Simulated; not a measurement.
# F11NaAgZr2, r2SCAN: a self-consistent calculation at fixed positions

Program: an electronic-structure code (development build), plane waves with its own PAW datasets. The cell is a crystal's, with a point defect. It was generated, and needn't be a real material. It carries a charge of +2 e.

## Input

Lengths are in Å, energies in eV and positions fractional. Keys for the starting density, mixing and convergence are left out.

```yaml
crystal:
  lattice:
    - [7.838988, 0.096868, -0.04694]
    - [-0.589408, 5.495502, 0.100258]
    - [-2.207186, -1.771408, 5.086402]
  atoms:
    - { symbol: F, position: [0.339119, 0.693489, 0.569022] }
    - { symbol: F, position: [0.647769, 0.222317, 0.416759] }
    - { symbol: F, position: [0.019254, 0.335251, 0.373045] }
    - { symbol: F, position: [0.996826, 0.679922, 0.694564] }
    - { symbol: Na, position: [0.997585, 0.993879, 0.007172] }
    - { symbol: F, position: [0.473432, 0.489357, 0.995047] }
    - { symbol: F, position: [0.308941, 0.189396, 0.547766] }
    - { symbol: F, position: [0.69215, 0.755203, 0.496972] }
    - { symbol: Ag, position: [0.242385, 0.464581, 0.709416] }
    - { symbol: Zr, position: [0.753698, 0.503683, 0.235208] }
    - { symbol: F, position: [0.131816, 0.25069, 0.826787] }
    - { symbol: F, position: [0.939051, 0.754016, 0.194062] }
    - { symbol: F, position: [0.718996, 0.229712, 0.940781] }
    - { symbol: F, position: [0.286719, 0.764137, 0.059028] }
    - { symbol: Zr, position: [0.528613, 0.005114, 0.532536] }
kpoints:
  mp_grid: { grid: [3, 4, 4], shift: [0.5, 0.0, 0.5] }
magnetization:
  spin_polarized: false
scf:
  occupations: { method: fermi_dirac }
  lower_state_search: "off"
hamiltonian:
  pseudopotentials: { kind: paw }
  xc: r2scan
total_charge: 2
basis:
  ecutwfc: 500
```

## Result

- Free energy: -26407.0821 eV per cell, -1760.4721 eV per atom (its zero depends on the PAW datasets)
- Energy extrapolated to zero smearing: -26407.0044 eV per cell
- Valence electrons: 127
- k-points at the start of the run: 24
- Spin: not polarised

Electrons near each atom are the smooth valence density's integral over a sphere (radii in Å: F 0.96, Na 1.40, Ag 1.40, Zr 1.40). The spheres may overlap, only waves up to 11 Å⁻¹ are summed, and the values aren't ionic charges.

| Atom | Electrons |
|---|---|
| F 1 | 6.71 |
| F 2 | 6.79 |
| F 3 | 6.70 |
| F 4 | 6.63 |
| Na 5 | 8.40 |
| F 6 | 6.79 |
| F 7 | 6.81 |
| F 8 | 6.80 |
| Ag 9 | 19.09 |
| Zr 10 | 10.04 |
| F 11 | 6.66 |
| F 12 | 6.69 |
| F 13 | 6.81 |
| F 14 | 6.62 |
| Zr 15 | 9.94 |

Long-wave Fourier components of the smooth valence density, as the integral over the cell of the density times exp(-iG·r), in electrons:

| h k l | d, Å | Re | Im |
|---|---|---|---|
| 1 0 0 | 7.060 | 2.30 | -10.1 |
| 1 0 -1 | 5.361 | -16.5 | 3.70 |
| 0 1 0 | 5.235 | -17.4 | -2.93 |
| 0 0 1 | 5.103 | -10.8 | 10.7 |
| 1 -1 0 | 4.712 | -1.12 | 7.65 |
| 0 1 -1 | 4.394 | -6.97 | 7.81 |
| 1 1 -1 | 4.092 | 55.1 | 5.15 |
| 1 1 0 | 3.833 | -1.06 | 13.3 |
| 2 0 -1 | 3.745 | 1.38 | 15.0 |
| 2 0 0 | 3.530 | -9.42 | -3.84 |
| 1 0 1 | 3.489 | 39.3 | -0.33 |
| 1 -1 -1 | 3.474 | 31.9 | -10.5 |
| 1 -1 1 | 3.450 | -9.43 | -2.36 |
| 2 -1 0 | 3.267 | 37.4 | -10.2 |

This state isn't known to be the ground state.
